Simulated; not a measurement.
# H4Ir4Ge4, a composed functional: a self-consistent calculation at fixed positions

Program: an electronic-structure code (development build), plane waves with its own PAW datasets. The cell is a known structure type with other elements put in, then strained and with its atoms displaced. It was generated, and needn't be a real material.

## Input

Lengths are in Å, energies in eV and positions fractional. Keys for the starting density, mixing and convergence are left out.

```yaml
crystal:
  lattice:
    - [6.022615, -0.041357, 0.175796]
    - [-0.024937, 3.665393, 0.060465]
    - [0.201841, 0.115134, 7.017561]
  atoms:
    - { symbol: H, position: [0.974031, 0.269455, 0.6336] }
    - { symbol: H, position: [0.524165, 0.789343, 0.179187] }
    - { symbol: H, position: [0.480884, 0.245005, 0.819086] }
    - { symbol: H, position: [0.031854, 0.752006, 0.309171] }
    - { symbol: Ir, position: [0.326779, 0.237329, 0.436855] }
    - { symbol: Ir, position: [0.157442, 0.757472, 0.942911] }
    - { symbol: Ir, position: [0.863279, 0.24122, 0.037909] }
    - { symbol: Ir, position: [0.662994, 0.747714, 0.53929] }
    - { symbol: Ge, position: [0.716835, 0.247779, 0.398642] }
    - { symbol: Ge, position: [0.758055, 0.762153, 0.880482] }
    - { symbol: Ge, position: [0.211206, 0.211864, 0.129966] }
    - { symbol: Ge, position: [0.258649, 0.742755, 0.632243] }
kpoints:
  mp_grid: { grid: [3, 5, 3], shift: [0.0, 0.5, 0.5] }
magnetization:
  spin_polarized: false
scf:
  occupations: { method: gaussian, width: 0.0514 }
  lower_state_search: "off"
hamiltonian:
  pseudopotentials: { kind: paw }
  xc: { exchange: { rpbe: 0.46, pbe: 0.54 }, correlation: lyp }
basis:
  ecutwfc: 420
```

## Result

- Free energy: -64949.9916 eV per cell, -5412.4993 eV per atom (its zero depends on the PAW datasets)
- Energy extrapolated to zero smearing: -64949.9888 eV per cell
- Valence electrons: 128
- k-points at the start of the run: 23
- Spin: not polarised

Electrons near each atom are the smooth valence density's integral over a sphere (radii in Å: H 0.66, Ir 1.40, Ge 1.40). The spheres may overlap, only waves up to 11 Å⁻¹ are summed, and the values aren't ionic charges.

| Atom | Electrons |
|---|---|
| H 1 | 0.51 |
| H 2 | 0.51 |
| H 3 | 0.50 |
| H 4 | 0.51 |
| Ir 5 | 16.37 |
| Ir 6 | 16.55 |
| Ir 7 | 16.53 |
| Ir 8 | 16.65 |
| Ge 9 | 14.30 |
| Ge 10 | 13.66 |
| Ge 11 | 14.02 |
| Ge 12 | 13.76 |

Long-wave Fourier components of the smooth valence density, as its integral over the cell times exp(-iG·r), in electrons:

| h k l | d, Å | Re | Im |
|---|---|---|---|
| 0 0 1 | 7.006 | -0.72 | 0.67 |
| 1 0 0 | 6.015 | 3.58 | -1.51 |
| 1 0 1 | 4.701 | 29.4 | -0.96 |
| 1 0 -1 | 4.438 | 32.4 | -1.74 |
| 0 1 0 | 3.664 | 5.15 | 0.30 |
| 0 0 2 | 3.503 | 37.5 | 4.39 |
| 0 1 1 | 3.292 | -35.4 | -0.99 |
| 0 1 -1 | 3.203 | 40.7 | 3.36 |
| 1 -1 0 | 3.150 | 1.82 | 0.20 |
| 1 1 0 | 3.108 | -0.46 | -3.74 |
| 1 0 2 | 3.107 | -16.3 | 3.18 |
| 2 0 0 | 3.007 | -50.0 | -6.47 |
| 1 0 -2 | 2.953 | 19.7 | 10.3 |
| 1 1 1 | 2.905 | 1.63 | 0.62 |

This state isn't known to be the ground state.
